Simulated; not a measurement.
# F12Er4, r2SCAN: a self-consistent calculation at fixed positions

Program: an electronic-structure code (development build), plane waves with its own PAW datasets. The cell is a known structure type with other elements put in, then strained and with its atoms displaced. It was generated, and needn't be a real material.

## Input

Lengths are in Å, energies in eV and positions fractional. Keys for the starting density, mixing and convergence are left out.

```yaml
crystal:
  lattice:
    - [6.33378, -0.001116, -0.013881]
    - [-0.00119, 6.803577, -0.025377]
    - [-0.009343, -0.01601, 4.304318]
  atoms:
    - { symbol: F, position: [0.546042, 0.240191, 0.598756] }
    - { symbol: F, position: [0.996246, 0.745062, 0.037694] }
    - { symbol: F, position: [0.001399, 0.222749, 0.95133] }
    - { symbol: F, position: [0.487939, 0.733246, 0.386627] }
    - { symbol: Er, position: [0.36545, 0.261269, 0.073567] }
    - { symbol: Er, position: [0.144438, 0.782854, 0.60725] }
    - { symbol: Er, position: [0.840067, 0.253994, 0.408235] }
    - { symbol: Er, position: [0.658152, 0.765332, 0.956706] }
    - { symbol: F, position: [0.158832, 0.073459, 0.390898] }
    - { symbol: F, position: [0.343388, 0.94815, 0.907052] }
    - { symbol: F, position: [0.698322, 0.430813, 0.140786] }
    - { symbol: F, position: [0.833367, 0.565381, 0.661439] }
    - { symbol: F, position: [0.841252, 0.93447, 0.61751] }
    - { symbol: F, position: [0.652026, 0.070805, 0.148175] }
    - { symbol: F, position: [0.339796, 0.580074, 0.888817] }
    - { symbol: F, position: [0.119768, 0.432031, 0.370271] }
kpoints:
  mp_grid: { grid: [3, 3, 4], shift: [0.5, 0.5, 0.0] }
magnetization:
  spin_polarized: false
scf:
  occupations: { method: fermi_dirac }
  lower_state_search: standard
hamiltonian:
  pseudopotentials: { kind: paw }
  xc: r2scan
basis:
  ecutwfc: 500
```

## Result

- Free energy: -58131.6644 eV per cell, -3633.2290 eV per atom (its zero depends on the PAW datasets)
- Energy extrapolated to zero smearing: -58130.8672 eV per cell
- Valence electrons: 172
- k-points at the start of the run: 19
- Spin: not polarised

Electrons near each atom are the smooth valence density's integral over a sphere (radii in Å: F 0.96, Er 1.40). The spheres may overlap, only waves up to 11 Å⁻¹ are summed, and the values aren't ionic charges.

| Atom | Electrons |
|---|---|
| F 1 | 6.81 |
| F 2 | 6.81 |
| F 3 | 6.77 |
| F 4 | 6.77 |
| Er 5 | 19.80 |
| Er 6 | 20.00 |
| Er 7 | 20.44 |
| Er 8 | 19.97 |
| F 9 | 6.80 |
| F 10 | 6.82 |
| F 11 | 6.86 |
| F 12 | 6.79 |
| F 13 | 6.81 |
| F 14 | 6.86 |
| F 15 | 6.78 |
| F 16 | 6.78 |

Long-wave Fourier components of the smooth valence density, as the integral over the cell of the density times exp(-iG·r), in electrons:

| h k l | d, Å | Re | Im |
|---|---|---|---|
| 0 1 0 | 6.803 | 4.97 | -1.13 |
| 1 0 0 | 6.334 | 1.49 | 6.12 |
| 1 -1 0 | 4.637 | -2.95 | -4.73 |
| 1 1 0 | 4.635 | 3.59 | -0.93 |
| 0 0 1 | 4.304 | 6.97 | -3.10 |
| 0 1 -1 | 3.650 | 31.7 | 0.81 |
| 0 1 1 | 3.625 | -35.3 | 7.51 |
| 1 0 -1 | 3.567 | -35.0 | -6.22 |
| 1 0 1 | 3.553 | -24.4 | 3.14 |
| 0 2 0 | 3.402 | -52.4 | 6.10 |
| 1 1 -1 | 3.167 | -28.1 | 0.12 |
| 2 0 0 | 3.167 | -14.1 | -1.08 |
| 1 -1 1 | 3.158 | 39.4 | 3.27 |
| 1 -1 -1 | 3.152 | 20.6 | 0.74 |

This state isn't known to be the ground state. Spin polarisation was switched off, and a magnetic state may lie much lower.
